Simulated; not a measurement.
# Ba2Zn2S2O2, r2SCAN with spin-orbit coupling: a self-consistent calculation at fixed positions

Program: an electronic-structure code (development build), plane waves with its own PAW datasets. The cell matches entry 4310117 of the Crystallography Open Database, at 1.030 times its volume per atom.

## Input

Lengths are in Å, energies in eV and positions fractional. Keys for the starting density, mixing and convergence are left out.

```yaml
crystal:
  lattice:
    - [4.000961, 0.0, 0.0]
    - [2.000481, -6.490416, 0.0]
    - [0.0, 0.0, -6.177814]
  atoms:
    - { symbol: Ba, position: [0.39205, 0.2159, 0.75] }
    - { symbol: Ba, position: [0.60795, 0.7841, 0.25] }
    - { symbol: Zn, position: [0.09778, 0.80444, 0.75] }
    - { symbol: Zn, position: [0.90222, 0.19556, 0.25] }
    - { symbol: S, position: [0.69394, 0.61212, 0.75] }
    - { symbol: S, position: [0.30606, 0.38788, 0.25] }
    - { symbol: O, position: [0.0, 0.0, 0.0] }
    - { symbol: O, position: [0.0, 0.0, 0.5] }
kpoints:
  mp_grid: { grid: [5, 3, 3], shift: [0.0, 0.0, 0.5] }
magnetization:
  noncollinear: true
  spin_orbit: true
scf:
  occupations: { method: fermi_dirac }
hamiltonian:
  pseudopotentials: { kind: paw_fr }
  xc: r2scan
basis:
  ecutwfc: 500
```

## Result

- Free energy: -21508.2911 eV per cell, -2688.5364 eV per atom (its zero depends on the PAW datasets)
- Energy extrapolated to zero smearing: -21508.2911 eV per cell
- Valence electrons: 68
- k-points at the start of the run: 16
- Spin: spinor wavefunctions, with every site's spin moment under 0.01 μB

Electrons near each atom are the smooth valence density's integral over a sphere (radii in Å: Ba 1.40, Zn 1.40, S 1.32, O 0.95). The spheres may overlap, only waves up to 11 Å⁻¹ are summed, and the values aren't ionic charges.

| Atom | Electrons |
|---|---|
| Ba 1 | 7.36 |
| Ba 2 | 7.36 |
| Zn 3 | 11.56 |
| Zn 4 | 11.56 |
| S 5 | 5.41 |
| S 6 | 5.41 |
| O 7 | 5.67 |
| O 8 | 5.67 |

Long-wave Fourier components of the smooth valence density, as its integral over the cell times exp(-iG·r), in electrons:

| h k l | d, Å | Re | Im |
|---|---|---|---|
| 0 1 0 | 6.490 | 14.2 | 0.00 |
| 0 1 1 | 4.475 | -12.9 | 0.00 |
| 0 1 -1 | 4.475 | 12.9 | 0.00 |
| 1 0 0 | 3.824 | 15.4 | 0.00 |
| 1 1 0 | 3.824 | 15.4 | 0.00 |
| 1 0 1 | 3.251 | 9.24 | 0.00 |
| 1 0 -1 | 3.251 | -9.24 | 0.00 |
| 1 1 1 | 3.251 | -9.24 | 0.00 |
| 1 1 -1 | 3.251 | 9.24 | 0.00 |
| 0 2 0 | 3.245 | -10.1 | 0.00 |
| 0 0 2 | 3.089 | -20.4 | 0.00 |
| 1 -1 0 | 2.938 | 12.1 | 0.00 |
| 1 2 0 | 2.938 | 12.1 | 0.00 |
| 0 2 1 | 2.873 | -2.78 | 0.00 |

This state isn't known to be the ground state.
